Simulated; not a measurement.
# TbP, r2SCAN +U: a self-consistent calculation at fixed positions

Program: an electronic-structure code (development build), plane waves with its own PAW datasets. The cell is a known structure type with other elements put in, then strained and with its atoms displaced. It was generated, and needn't be a real material.

## Input

Lengths are in Å, energies in eV and positions fractional. Keys for the starting density, mixing and convergence are left out.

```yaml
crystal:
  lattice:
    - [-0.067351, 2.968921, 2.971997]
    - [2.81995, 0.072984, 2.831662]
    - [2.929255, 2.93789, -0.036321]
  atoms:
    - { symbol: Tb, position: [0.513949, 0.380936, 0.525129] }
    - { symbol: P, position: [0.940947, 0.100701, 0.923359] }
kpoints:
  mp_grid: { grid: [5, 6, 5], shift: [0.0, 0.0, 0.0] }
magnetization:
  spin_polarized: false
scf:
  occupations: { method: cold, width: 0.228 }
hamiltonian:
  pseudopotentials: { kind: paw }
  xc: r2scan
  hubbard:
    projectors: all-electron-ortho-atomic
    sites: [{ species: Tb, l: f, u: 5.74, j: 0.85 }]
basis:
  ecutwfc: 500
```

## Result

- Free energy: -10713.7518 eV per cell, -5356.8759 eV per atom (its zero depends on the PAW datasets)
- Energy extrapolated to zero smearing: -10713.7518 eV per cell
- Valence electrons: 24
- k-points at the start of the run: 76
- Spin: not polarised

Electrons near each atom are the smooth valence density's integral over a sphere (radii in Å: Tb 1.40, P 1.39). The spheres may overlap, only waves up to 11 Å⁻¹ are summed, and the values aren't ionic charges.

| Atom | Electrons |
|---|---|
| Tb 1 | 16.78 |
| P 2 | 4.74 |

Eigenvalues of the Hubbard occupation matrices (for one spin):

- Tb 1 4f: 0.01 0.01 0.01 1.00 1.00 1.00 1.00

Long-wave Fourier components of the smooth valence density, as its integral over the cell times exp(-iG·r), in electrons:

| h k l | d, Å | Re | Im |
|---|---|---|---|
| 1 0 0 | 3.457 | -10.3 | 2.02 |
| 0 0 1 | 3.408 | -10.3 | 3.12 |
| 1 1 1 | 3.352 | -8.60 | -5.47 |
| 0 1 0 | 3.241 | -7.15 | -9.65 |
| 1 0 1 | 2.915 | 12.0 | -1.37 |
| 1 1 0 | 2.914 | 10.5 | 6.40 |
| 0 1 1 | 2.904 | 11.0 | 5.95 |
| 1 0 -1 | 2.123 | 8.59 | 0.53 |
| 2 1 1 | 2.100 | 7.66 | 3.46 |
| 1 1 2 | 2.074 | 7.72 | 2.92 |
| 1 -1 0 | 2.041 | 5.41 | -5.49 |
| 0 1 -1 | 2.025 | 4.91 | 5.78 |
| 1 2 1 | 1.997 | 2.65 | 7.09 |
| 2 1 0 | 1.803 | -5.57 | -3.53 |

This state isn't known to be the ground state.
